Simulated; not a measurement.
# Cu2P4Ho2Au, r2SCAN: a self-consistent calculation at fixed positions

Program: an electronic-structure code (development build), plane waves with its own PAW datasets. The cell is a crystal's, with a point defect. It was generated, and needn't be a real material.

## Input

Lengths are in Å, energies in eV and positions fractional. Keys for the starting density, mixing and convergence are left out.

```yaml
crystal:
  lattice:
    - [2.863413, 2.722767, -0.106153]
    - [2.911713, -2.770776, 0.141105]
    - [-0.063931, 0.449539, -10.545521]
  atoms:
    - { symbol: Cu, position: [0.196142, 0.223891, 0.503263] }
    - { symbol: Cu, position: [0.71112, 0.7515, 0.51853] }
    - { symbol: P, position: [0.272057, 0.237084, 0.987175] }
    - { symbol: P, position: [0.777923, 0.833214, 0.991581] }
    - { symbol: Ho, position: [0.249449, 0.80491, 0.761708] }
    - { symbol: Ho, position: [0.713162, 0.292075, 0.224656] }
    - { symbol: P, position: [0.206506, 0.79753, 0.364446] }
    - { symbol: P, position: [0.828241, 0.204066, 0.684409] }
    - { symbol: Au, position: [0.16667, 0.799589, 0.120573] }
kpoints:
  mp_grid: { grid: [5, 5, 2], shift: [0.5, 0.5, 0.0] }
magnetization:
  spin_polarized: false
scf:
  occupations: { method: fermi_dirac, width: 0.06 }
  lower_state_search: standard
hamiltonian:
  pseudopotentials: { kind: paw }
  xc: r2scan
basis:
  ecutwfc: 500
```

## Result

- Free energy: -52121.4302 eV per cell, -5791.2700 eV per atom (its zero depends on the PAW datasets)
- Energy extrapolated to zero smearing: -52121.2294 eV per cell
- Valence electrons: 119
- k-points at the start of the run: 26
- Spin: not polarised

Electrons near each atom are the smooth valence density's integral over a sphere (radii in Å: Cu 1.40, P 1.39, Ho 1.40, Au 1.40). The spheres may overlap, only waves up to 11 Å⁻¹ are summed, and the values aren't ionic charges.

| Atom | Electrons |
|---|---|
| Cu 1 | 18.61 |
| Cu 2 | 18.37 |
| P 3 | 4.60 |
| P 4 | 4.98 |
| Ho 5 | 18.96 |
| Ho 6 | 18.93 |
| P 7 | 4.66 |
| P 8 | 4.61 |
| Au 9 | 18.45 |

Long-wave Fourier components of the smooth valence density, as its integral over the cell times exp(-iG·r), in electrons:

| h k l | d, Å | Re | Im |
|---|---|---|---|
| 0 0 1 | 10.514 | -14.8 | -8.34 |
| 0 0 2 | 5.257 | 4.69 | -21.7 |
| 0 1 0 | 4.007 | 11.8 | 12.9 |
| 1 0 0 | 3.942 | 7.23 | -12.3 |
| 0 1 -1 | 3.837 | 18.2 | 0.48 |
| 1 0 1 | 3.760 | 18.7 | -7.81 |
| 0 1 1 | 3.658 | -16.5 | 13.5 |
| 1 0 -1 | 3.626 | -14.3 | -5.95 |
| 0 0 3 | 3.505 | -39.9 | -6.34 |
| 0 1 -2 | 3.303 | -2.81 | 2.99 |
| 1 0 2 | 3.241 | 6.08 | -5.33 |
| 0 1 2 | 3.082 | 7.24 | -0.69 |
| 1 0 -2 | 3.073 | 2.27 | 4.00 |
| 1 1 0 | 2.887 | 10.5 | -12.0 |

This state isn't known to be the ground state.
